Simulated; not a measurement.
# Y2F4Re2, PBE with spin-orbit coupling: a self-consistent calculation at fixed positions

Program: an electronic-structure code (development build), plane waves with its own PAW datasets. The cell is a known structure type with other elements put in, at an estimated volume. It was generated, and needn't be a real material.

## Input

Lengths are in Å, energies in eV and positions fractional. Keys for the starting density, mixing and convergence are left out.

```yaml
crystal:
  lattice:
    - [1.858229, 3.218542, 0.0]
    - [-1.858229, 3.218542, 0.0]
    - [0.0, 0.0, 11.9758]
  atoms:
    - { symbol: "Y", position: [0.0, 0.0, 0.0] }
    - { symbol: "Y", position: [0.0, 0.0, 0.5] }
    - { symbol: F, position: [0.3333, 0.3334, 0.0905] }
    - { symbol: F, position: [0.6666, 0.6667, 0.5905] }
    - { symbol: F, position: [0.3333, 0.3334, 0.4095] }
    - { symbol: F, position: [0.6667, 0.6667, 0.9095] }
    - { symbol: Re, position: [0.3333, 0.3334, 0.25], spin: 2, spin_axis: [0.0, 0.0, 1.0] }
    - { symbol: Re, position: [0.6666, 0.6667, 0.75], spin: 2, spin_axis: [0.0, 0.0, 1.0] }
kpoints:
  mp_grid: { grid: [6, 6, 2], shift: [0.0, 0.0, 0.0] }
magnetization:
  noncollinear: true
  spin_orbit: true
scf:
  occupations: { method: fermi_dirac }
hamiltonian:
  pseudopotentials: { kind: paw_fr }
  xc: pbe
basis:
  ecutwfc: 420
```

## Result

- Free energy: -32716.1826 eV per cell, -4089.5228 eV per atom (its zero depends on the PAW datasets)
- Energy extrapolated to zero smearing: -32716.0734 eV per cell
- Valence electrons: 80
- k-points at the start of the run: 72
- Spin: spinor wavefunctions
- Total spin moment of the cell: about (0.0, 0.0, 2.0) μB

Electrons near each atom are the smooth valence density's integral over a sphere (radii in Å: Y 1.40, F 0.96, Re 1.40). The spheres may overlap, only waves up to 11 Å⁻¹ are summed, and the values aren't ionic charges. The spin moments are the program's own, under a smooth weight round each atom that overlaps its neighbours', so an atom can show some of a neighbour's spin and they needn't add up to the total.

| Atom | Electrons | Spin moment (x, y, z), μB |
|---|---|---|
| Y 1 | 8.87 | 0.00, 0.00, -0.25 |
| Y 2 | 8.87 | 0.00, 0.00, -0.25 |
| F 3 | 6.83 | 0.00, 0.00, 0.08 |
| F 4 | 6.83 | 0.00, 0.00, 0.08 |
| F 5 | 6.83 | 0.00, 0.00, 0.08 |
| F 6 | 6.83 | 0.00, 0.00, 0.08 |
| Re 7 | 13.57 | 0.00, 0.00, 1.20 |
| Re 8 | 13.57 | 0.00, 0.00, 1.20 |

Long-wave Fourier components of the smooth valence density, as its integral over the cell times exp(-iG·r), in electrons:

| h k l | d, Å | Re | Im |
|---|---|---|---|
| 0 0 2 | 5.988 | 2.53 | 0.00 |
| 0 1 0 | 3.219 | -8.38 | 0.01 |
| 1 0 0 | 3.219 | -8.37 | 0.00 |
| 1 1 0 | 3.219 | -8.37 | 0.00 |
| 0 1 1 | 3.108 | -24.7 | 0.01 |
| 0 1 -1 | 3.108 | 24.7 | -0.01 |
| 1 0 1 | 3.108 | -24.7 | 0.00 |
| 1 0 -1 | 3.108 | 24.7 | 0.01 |
| 1 1 1 | 3.108 | 24.7 | 0.00 |
| 1 1 -1 | 3.108 | -24.7 | 0.00 |
| 0 0 4 | 2.994 | 13.1 | 0.00 |
| 0 1 2 | 2.835 | 13.0 | 0.00 |
| 0 1 -2 | 2.835 | 13.0 | 0.00 |
| 1 0 2 | 2.835 | 13.0 | 0.00 |

This state isn't known to be the ground state.
